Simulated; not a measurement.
# Mg3As4Li4, PBE with spin-orbit coupling: a self-consistent calculation at fixed positions

Program: an electronic-structure code (development build), plane waves with its own PAW datasets. The cell is a known structure type with other elements put in, then strained and with its atoms displaced. It was generated, and needn't be a real material.

## Input

Lengths are in Å, energies in eV and positions fractional. Keys for the starting density, mixing and convergence are left out.

```yaml
crystal:
  lattice:
    - [0.113037, 6.560164, 0.015194]
    - [4.33021, 0.074114, 0.011229]
    - [2.202951, 3.300572, -7.306245]
  atoms:
    - { symbol: Mg, position: [0.006401, 0.991474, 0.975859] }
    - { symbol: Mg, position: [0.633919, 0.123818, 0.741754] }
    - { symbol: Mg, position: [0.373645, 0.900932, 0.292907] }
    - { symbol: As, position: [0.675573, 0.474227, 0.998397] }
    - { symbol: As, position: [0.334064, 0.49173, 0.000517] }
    - { symbol: As, position: [0.204625, 0.225393, 0.557599] }
    - { symbol: As, position: [0.781163, 0.7857, 0.415357] }
    - { symbol: Li, position: [0.598885, 0.299154, 0.357687] }
    - { symbol: Li, position: [0.030564, 0.286246, 0.368696] }
    - { symbol: Li, position: [0.378053, 0.675684, 0.658266] }
    - { symbol: Li, position: [0.957291, 0.683536, 0.655603] }
kpoints:
  mp_grid: { grid: [3, 4, 3], shift: [0.0, 0.0, 0.0] }
magnetization:
  noncollinear: true
  spin_orbit: true
scf:
  occupations: { method: fermi_dirac }
hamiltonian:
  pseudopotentials: { kind: paw_fr }
  xc: pbe
basis:
  ecutwfc: 420
```

## Result

- Free energy: -26019.5659 eV per cell, -2365.4151 eV per atom (its zero depends on the PAW datasets)
- Energy extrapolated to zero smearing: -26019.5248 eV per cell
- Valence electrons: 102
- k-points at the start of the run: 19
- Spin: spinor wavefunctions, with every site's spin moment under 0.01 μB

Electrons near each atom are the smooth valence density's integral over a sphere (radii in Å: Mg 1.40, As 1.40, Li 1.40). The spheres may overlap, only waves up to 11 Å⁻¹ are summed, and the values aren't ionic charges.

| Atom | Electrons |
|---|---|
| Mg 1 | 8.64 |
| Mg 2 | 8.69 |
| Mg 3 | 8.75 |
| As 4 | 14.22 |
| As 5 | 14.18 |
| As 6 | 14.16 |
| As 7 | 14.04 |
| Li 8 | 2.99 |
| Li 9 | 3.04 |
| Li 10 | 2.85 |
| Li 11 | 2.89 |

Long-wave Fourier components of the smooth valence density, as its integral over the cell times exp(-iG·r), in electrons:

| h k l | d, Å | Re | Im |
|---|---|---|---|
| 0 0 1 | 7.319 | 2.32 | 0.05 |
| 1 0 0 | 5.994 | -8.58 | 0.54 |
| 1 0 1 | 5.974 | -8.42 | 3.71 |
| 0 1 0 | 4.156 | -2.19 | -3.56 |
| 0 1 1 | 4.145 | -6.60 | -2.32 |
| 1 0 -1 | 3.923 | -7.46 | 0.36 |
| 1 0 2 | 3.906 | -6.09 | -4.03 |
| 1 1 1 | 3.671 | 25.7 | 7.42 |
| 0 0 2 | 3.660 | 27.6 | 8.29 |
| 1 -1 0 | 3.557 | 22.8 | -1.04 |
| 1 1 0 | 3.290 | -0.43 | 1.06 |
| 2 0 1 | 3.279 | 23.7 | 2.30 |
| 1 1 2 | 3.272 | 5.45 | -2.10 |
| 0 1 -1 | 3.246 | -29.9 | -0.58 |

This state isn't known to be the ground state.
